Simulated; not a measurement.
# Eu4Rb4O8, PBE: a self-consistent calculation at fixed positions

Program: an electronic-structure code (development build), plane waves with its own PAW datasets. The cell is a slab in vacuum. It was generated, and needn't be a real material.

## Input

Lengths are in Å, energies in eV and positions fractional. Keys for the starting density, mixing and convergence are left out.

```yaml
crystal:
  lattice:
    - [6.807169, 0.0, 0.0]
    - [1.871251, -5.873831, 0.0]
    - [0.0, 0.0, 19.059961]
  atoms:
    - { symbol: Eu, position: [0.495736, 0.252348, 0.048086] }
    - { symbol: Eu, position: [0.496986, 0.754887, 0.142386] }
    - { symbol: Eu, position: [0.507363, 0.259259, 0.235331] }
    - { symbol: Eu, position: [0.511885, 0.744369, 0.326277] }
    - { symbol: Rb, position: [0.001728, 0.754081, 0.049578] }
    - { symbol: Rb, position: [0.009008, 0.244947, 0.139862] }
    - { symbol: Rb, position: [0.000387, 0.750635, 0.23393] }
    - { symbol: Rb, position: [0.994062, 0.247163, 0.327794] }
    - { symbol: O, position: [0.641815, 0.541317, 0.048669] }
    - { symbol: O, position: [0.646332, 0.040907, 0.135705] }
    - { symbol: O, position: [0.665254, 0.511878, 0.237721] }
    - { symbol: O, position: [0.6625, 0.022686, 0.325679] }
    - { symbol: O, position: [0.34608, 0.973775, 0.048332] }
    - { symbol: O, position: [0.335704, 0.461968, 0.143225] }
    - { symbol: O, position: [0.354301, 0.953905, 0.231627] }
    - { symbol: O, position: [0.344037, 0.475743, 0.328249] }
kpoints:
  mp_grid: { grid: [3, 3, 1], shift: [0.5, 0.0, 0.0] }
magnetization:
  spin_polarized: false
scf:
  occupations: { method: fermi_dirac }
  lower_state_search: "off"
hamiltonian:
  pseudopotentials: { kind: paw }
  xc: pbe
basis:
  ecutwfc: 420
```

## Result

- Free energy: -52662.9306 eV per cell, -3291.4332 eV per atom (its zero depends on the PAW datasets)
- Energy extrapolated to zero smearing: -52661.4202 eV per cell
- Valence electrons: 152
- k-points at the start of the run: 5
- Spin: not polarised

Electrons near each atom are the smooth valence density's integral over a sphere (radii in Å: Eu 1.40, Rb 1.40, O 0.95). The spheres may overlap, only waves up to 11 Å⁻¹ are summed, and the values aren't ionic charges.

| Atom | Electrons |
|---|---|
| Eu 1 | 14.97 |
| Eu 2 | 15.00 |
| Eu 3 | 15.00 |
| Eu 4 | 14.95 |
| Rb 5 | 7.46 |
| Rb 6 | 7.50 |
| Rb 7 | 7.50 |
| Rb 8 | 7.47 |
| O 9 | 5.55 |
| O 10 | 5.67 |
| O 11 | 5.68 |
| O 12 | 5.57 |
| O 13 | 5.56 |
| O 14 | 5.65 |
| O 15 | 5.66 |
| O 16 | 5.55 |

Long-wave Fourier components of the smooth valence density, as its integral over the cell times exp(-iG·r), in electrons:

| h k l | d, Å | Re | Im |
|---|---|---|---|
| 0 0 1 | 19.060 | 45.6 | -111 |
| 0 0 2 | 9.530 | -33.3 | -33.0 |
| 1 0 0 | 6.486 | -55.7 | 0.71 |
| 0 0 3 | 6.353 | 14.8 | -6.10 |
| 1 0 1 | 6.140 | -16.0 | 38.6 |
| 1 0 -1 | 6.140 | -18.5 | -42.4 |
| 0 1 0 | 5.874 | -0.68 | 0.00 |
| 0 1 1 | 5.613 | 2.90 | -3.56 |
| 0 1 -1 | 5.613 | -0.82 | -5.52 |
| 1 0 2 | 5.362 | 9.53 | 10.5 |
| 1 0 -2 | 5.362 | 14.5 | -14.4 |
| 1 1 0 | 5.212 | 1.09 | 0.28 |
| 1 1 1 | 5.027 | -3.65 | 6.61 |
| 1 1 -1 | 5.027 | 2.53 | 9.26 |

This state isn't known to be the ground state.
